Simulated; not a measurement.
# Pt6Pb2CaZrO3, r2SCAN: a self-consistent calculation at fixed positions

Program: an electronic-structure code (development build), plane waves with its own PAW datasets. The cell is a stack of two films. It was generated, and needn't be a real material.

## Input

Lengths are in Å, energies in eV and positions fractional. Keys for the starting density, mixing and convergence are left out.

```yaml
crystal:
  lattice:
    - [3.996866, 0.010673, -0.011471]
    - [0.010673, 4.025284, 0.007169]
    - [-0.035446, 0.022154, 12.402711]
  atoms:
    - { symbol: Pt, position: [0.333465, 0.607007, 0.083488] }
    - { symbol: Pt, position: [0.345954, 0.606207, 0.418924] }
    - { symbol: Pt, position: [0.339439, 0.107605, 0.246145] }
    - { symbol: Pt, position: [0.337428, 0.107612, 0.580412] }
    - { symbol: Pt, position: [0.831216, 0.105549, 0.084881] }
    - { symbol: Pt, position: [0.829521, 0.118551, 0.410645] }
    - { symbol: Pb, position: [0.853359, 0.605798, 0.249423] }
    - { symbol: Pb, position: [0.838908, 0.607333, 0.582556] }
    - { symbol: Ca, position: [0.724518, 0.786925, 0.916122] }
    - { symbol: Zr, position: [0.237227, 0.282458, 0.7586] }
    - { symbol: O, position: [0.74177, 0.276842, 0.757144] }
    - { symbol: O, position: [0.235299, 0.778731, 0.762437] }
    - { symbol: O, position: [0.233766, 0.273548, 0.915901] }
kpoints:
  mp_grid: { grid: [5, 5, 2], shift: [0.0, 0.0, 0.5] }
magnetization:
  spin_polarized: false
scf:
  occupations: { method: fermi_dirac }
  lower_state_search: "off"
hamiltonian:
  pseudopotentials: { kind: paw }
  xc: r2scan
basis:
  ecutwfc: 500
```

## Result

- Free energy: -106788.6486 eV per cell, -8214.5114 eV per atom (its zero depends on the PAW datasets)
- Energy extrapolated to zero smearing: -106788.5798 eV per cell
- Valence electrons: 176
- k-points at the start of the run: 25
- Spin: not polarised

Electrons near each atom are the smooth valence density's integral over a sphere (radii in Å: Pt 1.40, Pb 1.40, Ca 1.40, Zr 1.40, O 0.95). The spheres may overlap, only waves up to 11 Å⁻¹ are summed, and the values aren't ionic charges.

| Atom | Electrons |
|---|---|
| Pt 1 | 17.01 |
| Pt 2 | 17.08 |
| Pt 3 | 17.09 |
| Pt 4 | 17.25 |
| Pt 5 | 17.06 |
| Pt 6 | 17.08 |
| Pb 7 | 12.22 |
| Pb 8 | 12.16 |
| Ca 9 | 8.58 |
| Zr 10 | 11.15 |
| O 11 | 5.83 |
| O 12 | 5.81 |
| O 13 | 5.65 |

Long-wave Fourier components of the smooth valence density, as its integral over the cell times exp(-iG·r), in electrons:

| h k l | d, Å | Re | Im |
|---|---|---|---|
| 0 0 1 | 12.402 | -11.5 | -20.1 |
| 0 0 2 | 6.201 | 3.48 | -9.59 |
| 0 0 3 | 4.134 | -4.82 | -13.8 |
| 0 1 0 | 4.025 | 4.84 | -11.7 |
| 1 0 0 | 3.997 | -4.50 | -12.4 |
| 0 1 1 | 3.833 | 3.57 | 0.83 |
| 0 1 -1 | 3.825 | -5.37 | 6.55 |
| 1 0 -1 | 3.811 | -3.32 | 1.91 |
| 1 0 1 | 3.798 | 7.55 | 4.63 |
| 0 1 2 | 3.382 | -2.51 | 6.32 |
| 0 1 -2 | 3.371 | 1.19 | 11.2 |
| 1 0 -2 | 3.368 | 2.03 | 7.21 |
| 1 0 2 | 3.351 | -5.97 | 9.06 |
| 0 0 4 | 3.101 | -3.77 | -10.8 |

This state isn't known to be the ground state.
